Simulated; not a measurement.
# Ag2Cd4S8Ga2, RPBE: a self-consistent calculation at fixed positions

Program: an electronic-structure code (development build), plane waves with its own PAW datasets. The cell is a crystal's, with a point defect. It was generated, and needn't be a real material.

## Input

Lengths are in Å, energies in eV and positions fractional. Keys for the starting density, mixing and convergence are left out.

```yaml
crystal:
  lattice:
    - [7.917307, 0.123667, -0.03533]
    - [0.105433, 7.050015, -0.020107]
    - [-0.028653, -0.019128, 6.6664]
  atoms:
    - { symbol: Ag, position: [0.000159, 0.342096, 0.508437] }
    - { symbol: Ag, position: [0.499189, 0.663811, 0.002278] }
    - { symbol: Cd, position: [0.244669, 0.814444, 0.509288] }
    - { symbol: S, position: [0.252563, 0.174282, 0.032356] }
    - { symbol: Cd, position: [0.747783, 0.826004, 0.503732] }
    - { symbol: Cd, position: [0.744142, 0.170701, 0.004092] }
    - { symbol: Ga, position: [0.501784, 0.315772, 0.516082] }
    - { symbol: Ga, position: [0.005486, 0.663166, 0.010148] }
    - { symbol: Cd, position: [0.262658, 0.176732, 0.386579] }
    - { symbol: S, position: [0.231947, 0.831541, 0.891256] }
    - { symbol: S, position: [0.744764, 0.1714, 0.385241] }
    - { symbol: S, position: [0.771855, 0.830532, 0.893095] }
    - { symbol: S, position: [0.00485, 0.668861, 0.354273] }
    - { symbol: S, position: [0.493723, 0.325873, 0.864681] }
    - { symbol: S, position: [0.50104, 0.639097, 0.386385] }
    - { symbol: S, position: [0.010606, 0.365415, 0.892437] }
kpoints:
  mp_grid: { grid: [3, 3, 3], shift: [0.5, 0.0, 0.5] }
magnetization:
  spin_polarized: false
scf:
  occupations: { method: fermi_dirac }
  lower_state_search: "off"
hamiltonian:
  pseudopotentials: { kind: paw }
  xc: rpbe
basis:
  ecutwfc: 420
```

## Result

- Free energy: -63071.8811 eV per cell, -3941.9926 eV per atom (its zero depends on the PAW datasets)
- Energy extrapolated to zero smearing: -63071.7675 eV per cell
- Valence electrons: 192
- k-points at the start of the run: 14
- Spin: not polarised

Electrons near each atom are the smooth valence density's integral over a sphere (radii in Å: Ag 1.40, Cd 1.40, S 1.32, Ga 1.40). The spheres may overlap, only waves up to 11 Å⁻¹ are summed, and the values aren't ionic charges.

| Atom | Electrons |
|---|---|
| Ag 1 | 18.11 |
| Ag 2 | 18.05 |
| Cd 3 | 18.83 |
| S 4 | 5.18 |
| Cd 5 | 18.74 |
| Cd 6 | 18.77 |
| Ga 7 | 12.24 |
| Ga 8 | 12.31 |
| Cd 9 | 19.08 |
| S 10 | 5.33 |
| S 11 | 5.40 |
| S 12 | 5.40 |
| S 13 | 5.47 |
| S 14 | 5.37 |
| S 15 | 5.38 |
| S 16 | 5.32 |

Long-wave Fourier components of the smooth valence density, as the integral over the cell of the density times exp(-iG·r), in electrons:

| h k l | d, Å | Re | Im |
|---|---|---|---|
| 1 0 0 | 7.914 | -0.82 | -1.08 |
| 0 1 0 | 7.047 | 1.24 | 0.17 |
| 0 0 1 | 6.666 | -22.4 | -8.10 |
| 1 1 0 | 5.345 | -1.86 | -1.22 |
| 1 -1 0 | 5.185 | -2.69 | 5.81 |
| 1 0 -1 | 5.120 | -0.40 | 21.5 |
| 1 0 1 | 5.077 | -15.9 | 21.2 |
| 0 1 -1 | 4.856 | -2.32 | 11.8 |
| 0 1 1 | 4.830 | -16.1 | 4.16 |
| 1 1 -1 | 4.191 | 26.9 | 0.27 |
| 1 1 1 | 4.150 | 20.6 | 16.6 |
| 1 -1 -1 | 4.096 | -9.24 | 16.9 |
| 1 -1 1 | 4.090 | -16.6 | 2.93 |
| 2 0 0 | 3.957 | -11.9 | -1.39 |

This state isn't known to be the ground state.
